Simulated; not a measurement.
# FeB4, a composed functional: a self-consistent calculation at fixed positions

Program: an electronic-structure code (development build), plane waves with its own PAW datasets. The cell is a known structure type with other elements put in, at an estimated volume. It was generated, and needn't be a real material.

## Input

Lengths are in Å, energies in eV and positions fractional. Keys for the starting density, mixing and convergence are left out.

```yaml
crystal:
  lattice:
    - [0.0, 0.0, 2.82802843]
    - [2.34070429, -2.70245954, 1.41401372]
    - [2.34070429, 2.70245954, -1.41401372]
  atoms:
    - { symbol: Fe, position: [0.0, 0.0, 0.0], spin: 4.0 }
    - { symbol: B, position: [0.3455, 0.8296, 0.5206] }
    - { symbol: B, position: [0.6545, 0.1704, 0.4794] }
    - { symbol: B, position: [0.6545, 0.5206, 0.8296] }
    - { symbol: B, position: [0.3455, 0.4794, 0.1704] }
kpoints:
  mp_grid: { grid: [7, 5, 5], shift: [0, 0, 0] }
magnetization:
  spin_polarized: true
scf:
  occupations: { method: fermi_dirac, width: 0.0185 }
hamiltonian:
  pseudopotentials: { kind: paw }
  xc:
    exchange: hjs_pbesol
    correlation: pbesol
    exx: { coeff: 0.32, omega: 0.195 }
basis:
  ecutwfc: 420
```

## Result

- Free energy: -5073.3119 eV per cell, -1014.6624 eV per atom (its zero depends on the PAW datasets)
- Energy extrapolated to zero smearing: -5073.3115 eV per cell
- Valence electrons: 28
- k-points at the start of the run: 54
- Spin: collinear, with every site's spin moment under 0.01 μB

Electrons near each atom are the smooth valence density's integral over a sphere (radii in Å: Fe 1.40, B 1.15). The spheres may overlap, only waves up to 11 Å⁻¹ are summed, and the values aren't ionic charges.

| Atom | Electrons |
|---|---|
| Fe 1 | 16.98 |
| B 2 | 3.50 |
| B 3 | 3.50 |
| B 4 | 3.50 |
| B 5 | 3.50 |

Long-wave Fourier components of the smooth valence density, as the integral over the cell of the density times exp(-iG·r), in electrons:

| h k l | d, Å | Re | Im |
|---|---|---|---|
| 0 0 1 | 3.539 | 10.8 | 0.00 |
| 0 1 0 | 3.539 | 10.8 | 0.00 |
| 0 1 -1 | 2.703 | 9.08 | 0.00 |
| 1 1 -1 | 2.506 | 7.92 | 0.00 |
| 1 0 0 | 2.506 | 7.92 | 0.00 |
| 1 1 0 | 2.421 | 11.6 | 0.00 |
| 1 0 -1 | 2.421 | 11.6 | 0.00 |
| 0 1 1 | 2.341 | 7.70 | 0.00 |
| 1 0 1 | 1.803 | 7.17 | 0.00 |
| 1 1 -2 | 1.803 | 7.17 | 0.00 |
| 1 2 -1 | 1.803 | 7.17 | 0.00 |
| 1 -1 0 | 1.803 | 7.17 | 0.00 |
| 0 0 2 | 1.769 | 7.46 | 0.00 |
| 0 2 0 | 1.769 | 7.46 | 0.00 |

This state isn't known to be the ground state.
